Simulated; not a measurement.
# O3Sn2K2, PBEsol: a self-consistent calculation at fixed positions

Program: an electronic-structure code (development build), plane waves with its own PAW datasets. The cell is strained, with displaced atoms. It was generated, and needn't be a real material.

## Input

Lengths are in Å, energies in eV and positions fractional. Keys for the starting density, mixing and convergence are left out.

```yaml
crystal:
  lattice:
    - [2.832494, 1.676453, 4.700091]
    - [-2.862592, 1.663207, 4.723806]
    - [-0.02652, -3.499874, 4.770065]
  atoms:
    - { symbol: O, position: [0.994054, 0.005202, 0.504432] }
    - { symbol: O, position: [0.499064, 0.004179, 0.001581] }
    - { symbol: O, position: [0.991636, 0.507415, 0.991311] }
    - { symbol: Sn, position: [0.250741, 0.237745, 0.229884] }
    - { symbol: Sn, position: [0.769019, 0.749163, 0.761705] }
    - { symbol: K, position: [0.012833, 0.00473, 0.994976] }
    - { symbol: K, position: [0.50196, 0.495775, 0.499544] }
kpoints:
  mp_grid: { grid: [4, 4, 4], shift: [0.0, 0.0, 0.5] }
magnetization:
  spin_polarized: false
scf:
  occupations: { method: cold, width: 0.0485 }
  lower_state_search: "off"
hamiltonian:
  pseudopotentials: { kind: paw }
  xc: pbesol
basis:
  ecutwfc: 420
```

## Result

- Free energy: -16616.1764 eV per cell, -2373.7395 eV per atom (its zero depends on the PAW datasets)
- Energy extrapolated to zero smearing: -16616.1764 eV per cell
- Valence electrons: 64
- k-points at the start of the run: 32
- Spin: not polarised

Electrons near each atom are the smooth valence density's integral over a sphere (radii in Å: O 0.95, Sn 1.40, K 1.40). The spheres may overlap, only waves up to 11 Å⁻¹ are summed, and the values aren't ionic charges.

| Atom | Electrons |
|---|---|
| O 1 | 5.70 |
| O 2 | 5.75 |
| O 3 | 5.79 |
| Sn 4 | 12.71 |
| Sn 5 | 12.85 |
| K 6 | 7.86 |
| K 7 | 7.86 |

Long-wave Fourier components of the smooth valence density, as its integral over the cell times exp(-iG·r), in electrons:

| h k l | d, Å | Re | Im |
|---|---|---|---|
| 0 0 1 | 4.892 | 7.60 | 0.66 |
| 1 1 1 | 4.730 | -20.3 | -0.71 |
| 0 1 0 | 4.692 | 6.17 | -0.42 |
| 1 0 0 | 4.687 | 6.57 | -0.06 |
| 1 1 0 | 4.134 | -12.7 | -0.09 |
| 0 1 1 | 4.121 | -12.6 | -1.05 |
| 1 0 1 | 4.083 | -12.5 | 0.84 |
| 1 1 2 | 2.956 | 20.7 | -0.21 |
| 1 0 -1 | 2.954 | 21.5 | -2.42 |
| 0 1 -1 | 2.942 | 21.5 | 0.43 |
| 1 2 1 | 2.884 | 20.5 | 0.95 |
| 2 1 1 | 2.869 | 20.3 | -2.25 |
| 1 -1 0 | 2.848 | 20.7 | -2.28 |
| 1 1 -1 | 2.533 | -12.2 | -0.54 |

This state isn't known to be the ground state.
